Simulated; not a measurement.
# YTe, a composed functional: a self-consistent calculation at fixed positions

Program: an electronic-structure code (development build), plane waves with its own PAW datasets. The cell matches entry 9008769 of the Crystallography Open Database, at 1.017 times its volume per atom.

## Input

Lengths are in Å, energies in eV and positions fractional. Keys for the starting density, mixing and convergence are left out.

```yaml
crystal:
  lattice:
    - [0.0, 3.06488959, 3.06488959]
    - [3.06488959, 0.0, 3.06488959]
    - [3.06488959, 3.06488959, 0.0]
  atoms:
    - { symbol: "Y", position: [0.0, 0.0, 0.0] }
    - { symbol: Te, position: [0.5, 0.5, 0.5] }
kpoints:
  mp_grid: { grid: [5, 5, 5], shift: [0.0, 0.0, 0.0] }
magnetization:
  spin_polarized: false
scf:
  occupations: { method: fermi_dirac }
  lower_state_search: "off"
hamiltonian:
  pseudopotentials: { kind: paw }
  xc: { exchange: { rpbe: 0.63, rpw86: 0.37 }, correlation: lyp }
basis:
  ecutwfc: 420
```

## Result

- Free energy: -10868.9346 eV per cell, -5434.4673 eV per atom (its zero depends on the PAW datasets)
- Energy extrapolated to zero smearing: -10868.9117 eV per cell
- Valence electrons: 27
- k-points at the start of the run: 10
- Spin: not polarised

Electrons near each atom are the smooth valence density's integral over a sphere (radii in Å: Y 1.40, Te 1.40). The spheres may overlap, only waves up to 11 Å⁻¹ are summed, and the values aren't ionic charges.

| Atom | Electrons |
|---|---|
| Y 1 | 8.93 |
| Te 2 | 14.36 |

Long-wave Fourier components of the smooth valence density, as its integral over the cell times exp(-iG·r), in electrons:

| h k l | d, Å | Re | Im |
|---|---|---|---|
| 0 0 1 | 3.539 | -4.56 | 0.00 |
| 0 1 0 | 3.539 | -4.56 | 0.00 |
| 1 0 0 | 3.539 | -4.56 | 0.00 |
| 1 1 1 | 3.539 | -4.56 | 0.00 |
| 0 1 1 | 3.065 | 15.0 | 0.00 |
| 1 0 1 | 3.065 | 15.0 | 0.00 |
| 1 1 0 | 3.065 | 15.0 | 0.00 |
| 0 1 -1 | 2.167 | 9.95 | 0.00 |
| 1 0 -1 | 2.167 | 9.95 | 0.00 |
| 1 1 2 | 2.167 | 9.95 | 0.00 |
| 1 2 1 | 2.167 | 9.95 | 0.00 |
| 1 -1 0 | 2.167 | 9.95 | 0.00 |
| 2 1 1 | 2.167 | 9.95 | 0.00 |
| 0 1 2 | 1.848 | -2.89 | 0.00 |

This state isn't known to be the ground state.
